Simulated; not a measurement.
# Si4Ni4, a composed functional: a self-consistent calculation at fixed positions

Program: an electronic-structure code (development build), plane waves with its own PAW datasets. The cell is a crystal's, with a point defect. It was generated, and needn't be a real material.

## Input

Lengths are in Å, energies in eV and positions fractional. Keys for the starting density, mixing and convergence are left out.

```yaml
crystal:
  lattice:
    - [5.213975, 0.005286, 0.040407]
    - [0.003054, 3.029833, 0.00259]
    - [0.045605, 0.005061, 6.11549]
  atoms:
    - { symbol: Si, position: [0.187966, 0.241546, 0.560907] }
    - { symbol: Si, position: [0.286612, 0.703961, 0.094029] }
    - { symbol: Ni, position: [0.694631, 0.261424, 0.929321] }
    - { symbol: Si, position: [0.852701, 0.703739, 0.443931] }
    - { symbol: Ni, position: [0.015263, 0.280148, 0.242967] }
    - { symbol: Ni, position: [0.520526, 0.798191, 0.681442] }
    - { symbol: Si, position: [0.528795, 0.18921, 0.276641] }
    - { symbol: Ni, position: [0.032837, 0.746661, 0.814416] }
kpoints:
  mp_grid: { grid: [4, 6, 3], shift: [0.5, 0.5, 0.5] }
magnetization:
  spin_polarized: false
scf:
  occupations: { method: fermi_dirac, width: 0.1225 }
  lower_state_search: "off"
hamiltonian:
  pseudopotentials: { kind: paw }
  xc: { exchange: { b88: 0.33, pbe: 0.67 }, correlation: pbe }
basis:
  ecutwfc: 420
```

## Result

- Free energy: -25915.4806 eV per cell, -3239.4351 eV per atom (its zero depends on the PAW datasets)
- Energy extrapolated to zero smearing: -25915.3697 eV per cell
- Valence electrons: 88
- k-points at the start of the run: 36
- Spin: not polarised

Electrons near each atom are the smooth valence density's integral over a sphere (radii in Å: Si 1.40, Ni 1.38). The spheres may overlap, only waves up to 11 Å⁻¹ are summed, and the values aren't ionic charges.

| Atom | Electrons |
|---|---|
| Si 1 | 4.06 |
| Si 2 | 4.06 |
| Ni 3 | 17.87 |
| Si 4 | 4.38 |
| Ni 5 | 18.72 |
| Ni 6 | 17.95 |
| Si 7 | 3.95 |
| Ni 8 | 18.10 |

Long-wave Fourier components of the smooth valence density, as its integral over the cell times exp(-iG·r), in electrons:

| h k l | d, Å | Re | Im |
|---|---|---|---|
| 0 0 1 | 6.115 | 11.9 | 16.6 |
| 1 0 0 | 5.213 | 9.82 | 10.1 |
| 1 0 1 | 3.997 | 0.27 | -5.99 |
| 1 0 -1 | 3.938 | 12.3 | 24.7 |
| 0 0 2 | 3.058 | -22.5 | 8.24 |
| 0 1 0 | 3.030 | 0.03 | -0.33 |
| 0 1 1 | 2.717 | -32.7 | -6.25 |
| 0 1 -1 | 2.713 | 27.2 | -16.8 |
| 1 0 2 | 2.655 | -22.4 | 23.5 |
| 1 1 0 | 2.622 | 4.85 | -7.12 |
| 1 0 -2 | 2.620 | -7.06 | -5.05 |
| 1 -1 0 | 2.617 | -17.8 | 7.05 |
| 2 0 0 | 2.607 | 25.9 | -18.6 |
| 1 1 1 | 2.418 | 1.15 | 17.5 |

This state isn't known to be the ground state.
